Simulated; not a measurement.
# F10K4Ga2, r2SCAN: a self-consistent calculation at fixed positions

Program: an electronic-structure code (development build), plane waves with its own PAW datasets. The cell is a known structure type with other elements put in, then strained and with its atoms displaced. It was generated, and needn't be a real material.

## Input

Lengths are in Å, energies in eV and positions fractional. Keys for the starting density, mixing and convergence are left out.

```yaml
crystal:
  lattice:
    - [6.109824, -0.018526, -0.009147]
    - [3.075191, -6.678917, -0.031565]
    - [0.009509, -0.025633, -6.294876]
  atoms:
    - { symbol: F, position: [0.345558, 0.787631, 0.026948] }
    - { symbol: F, position: [0.680746, 0.237816, 0.534866] }
    - { symbol: F, position: [0.126632, 0.207858, 0.973116] }
    - { symbol: F, position: [0.889967, 0.778471, 0.468301] }
    - { symbol: F, position: [0.667357, 0.227973, 0.967343] }
    - { symbol: F, position: [0.334418, 0.770687, 0.467541] }
    - { symbol: F, position: [0.883795, 0.786265, 0.030297] }
    - { symbol: F, position: [0.12227, 0.220955, 0.528515] }
    - { symbol: K, position: [0.564277, 0.855026, 0.743458] }
    - { symbol: K, position: [0.411465, 0.164537, 0.243886] }
    - { symbol: K, position: [0.248538, 0.491487, 0.746635] }
    - { symbol: K, position: [0.730841, 0.515385, 0.254228] }
    - { symbol: Ga, position: [0.903128, 0.161581, 0.760214] }
    - { symbol: Ga, position: [0.104454, 0.816037, 0.251176] }
    - { symbol: F, position: [0.768384, 0.475784, 0.755741] }
    - { symbol: F, position: [0.242256, 0.518159, 0.241388] }
kpoints:
  mp_grid: { grid: [3, 3, 3], shift: [0.0, 0.5, 0.5] }
magnetization:
  spin_polarized: false
scf:
  occupations: { method: gaussian, width: 0.0718 }
  lower_state_search: "off"
hamiltonian:
  pseudopotentials: { kind: paw }
  xc: r2scan
basis:
  ecutwfc: 500
```

## Result

- Free energy: -21862.6299 eV per cell, -1366.4144 eV per atom (its zero depends on the PAW datasets)
- Energy extrapolated to zero smearing: -21862.6299 eV per cell
- Valence electrons: 132
- k-points at the start of the run: 14
- Spin: not polarised

Electrons near each atom are the smooth valence density's integral over a sphere (radii in Å: F 0.96, K 1.40, Ga 1.40). The spheres may overlap, only waves up to 11 Å⁻¹ are summed, and the values aren't ionic charges.

| Atom | Electrons |
|---|---|
| F 1 | 6.71 |
| F 2 | 6.72 |
| F 3 | 6.70 |
| F 4 | 6.70 |
| F 5 | 6.73 |
| F 6 | 6.73 |
| F 7 | 6.69 |
| F 8 | 6.68 |
| K 9 | 7.92 |
| K 10 | 7.94 |
| K 11 | 7.81 |
| K 12 | 7.81 |
| Ga 13 | 12.27 |
| Ga 14 | 12.31 |
| F 15 | 6.73 |
| F 16 | 6.74 |

Long-wave Fourier components of the smooth valence density, as its integral over the cell times exp(-iG·r), in electrons:

| h k l | d, Å | Re | Im |
|---|---|---|---|
| 0 1 0 | 6.669 | -0.03 | 0.17 |
| 0 0 1 | 6.295 | 0.96 | 0.06 |
| 1 1 0 | 5.567 | 14.5 | -0.72 |
| 1 0 0 | 5.542 | 11.5 | -1.60 |
| 0 1 1 | 4.596 | 21.7 | 0.72 |
| 0 1 -1 | 4.559 | -17.9 | -2.81 |
| 1 1 1 | 4.183 | 15.6 | 0.13 |
| 1 0 -1 | 4.161 | 18.4 | -0.73 |
| 1 0 1 | 4.158 | -19.6 | 0.88 |
| 1 1 -1 | 4.158 | -16.1 | -0.38 |
| 1 2 0 | 3.606 | -7.62 | -1.56 |
| 1 -1 0 | 3.585 | -8.13 | -0.45 |
| 0 2 0 | 3.335 | -35.6 | 0.16 |
| 0 0 2 | 3.147 | -8.34 | 0.51 |

This state isn't known to be the ground state.
